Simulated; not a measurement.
# Ce4S3O4, a composed functional: a self-consistent calculation at fixed positions

Program: an electronic-structure code (development build), plane waves with its own PAW datasets. The cell is a known structure type with other elements put in, at an estimated volume. It was generated, and needn't be a real material.

## Input

Lengths are in Å, energies in eV and positions fractional. Keys for the starting density, mixing and convergence are left out.

```yaml
crystal:
  lattice:
    - [-8.440607, 0.0, 0.0]
    - [0.0, -4.013445, 0.0]
    - [0.0, 2.006723, 6.428482]
  atoms:
    - { symbol: Ce, position: [0.0, 0.0, 0.0] }
    - { symbol: Ce, position: [0.5, 0.01879, 0.03758] }
    - { symbol: Ce, position: [0.76387, 0.68561, 0.37122] }
    - { symbol: Ce, position: [0.23613, 0.68561, 0.37122] }
    - { symbol: S, position: [0.64453, 0.35772, 0.71544] }
    - { symbol: S, position: [0.35547, 0.35772, 0.71544] }
    - { symbol: S, position: [0.0, 0.31172, 0.62344] }
    - { symbol: O, position: [0.7554, 0.0877, 0.1754] }
    - { symbol: O, position: [0.2446, 0.0877, 0.1754] }
    - { symbol: O, position: [0.0, 0.5861, 0.1722] }
    - { symbol: O, position: [0.5, 0.6179, 0.2358] }
kpoints:
  mp_grid: { grid: [2, 5, 3], shift: [0.5, 0.5, 0.5] }
magnetization:
  spin_polarized: false
scf:
  occupations: { method: gaussian, width: 0.0164 }
  lower_state_search: "off"
hamiltonian:
  pseudopotentials: { kind: paw }
  xc: { exchange: { slater: 0.44, rpw86: 0.56 }, correlation: pbesol }
basis:
  ecutwfc: 420
```

## Result

- Free energy: -30991.7987 eV per cell, -2817.4362 eV per atom (its zero depends on the PAW datasets)
- Energy extrapolated to zero smearing: -30991.7943 eV per cell
- Valence electrons: 90
- k-points at the start of the run: 8
- Spin: not polarised

Electrons near each atom are the smooth valence density's integral over a sphere (radii in Å: Ce 1.40, S 1.32, O 0.95). The spheres may overlap, only waves up to 11 Å⁻¹ are summed, and the values aren't ionic charges.

| Atom | Electrons |
|---|---|
| Ce 1 | 9.37 |
| Ce 2 | 9.35 |
| Ce 3 | 9.32 |
| Ce 4 | 9.32 |
| S 5 | 5.18 |
| S 6 | 5.18 |
| S 7 | 5.20 |
| O 8 | 5.69 |
| O 9 | 5.69 |
| O 10 | 5.71 |
| O 11 | 5.66 |

Long-wave Fourier components of the smooth valence density, as the integral over the cell of the density times exp(-iG·r), in electrons:

| h k l | d, Å | Re | Im |
|---|---|---|---|
| 1 0 0 | 8.441 | 0.96 | 0.00 |
| 0 0 1 | 6.428 | 8.04 | -23.2 |
| 1 0 1 | 5.114 | -0.62 | -1.10 |
| 1 0 -1 | 5.114 | -0.62 | 1.10 |
| 2 0 0 | 4.220 | 2.32 | 0.00 |
| 0 1 0 | 3.831 | 2.29 | 2.59 |
| 0 1 -1 | 3.831 | 2.29 | -2.59 |
| 2 0 1 | 3.528 | 15.6 | 7.18 |
| 2 0 -1 | 3.528 | 15.6 | -7.18 |
| 1 1 0 | 3.489 | 0.59 | 0.65 |
| 1 1 -1 | 3.489 | 0.59 | -0.65 |
| 1 -1 0 | 3.489 | 0.59 | -0.65 |
| 1 -1 1 | 3.489 | 0.59 | 0.65 |
| 0 0 2 | 3.214 | -8.81 | -9.83 |

This state isn't known to be the ground state. Spin polarisation was switched off, and a magnetic state may lie much lower.
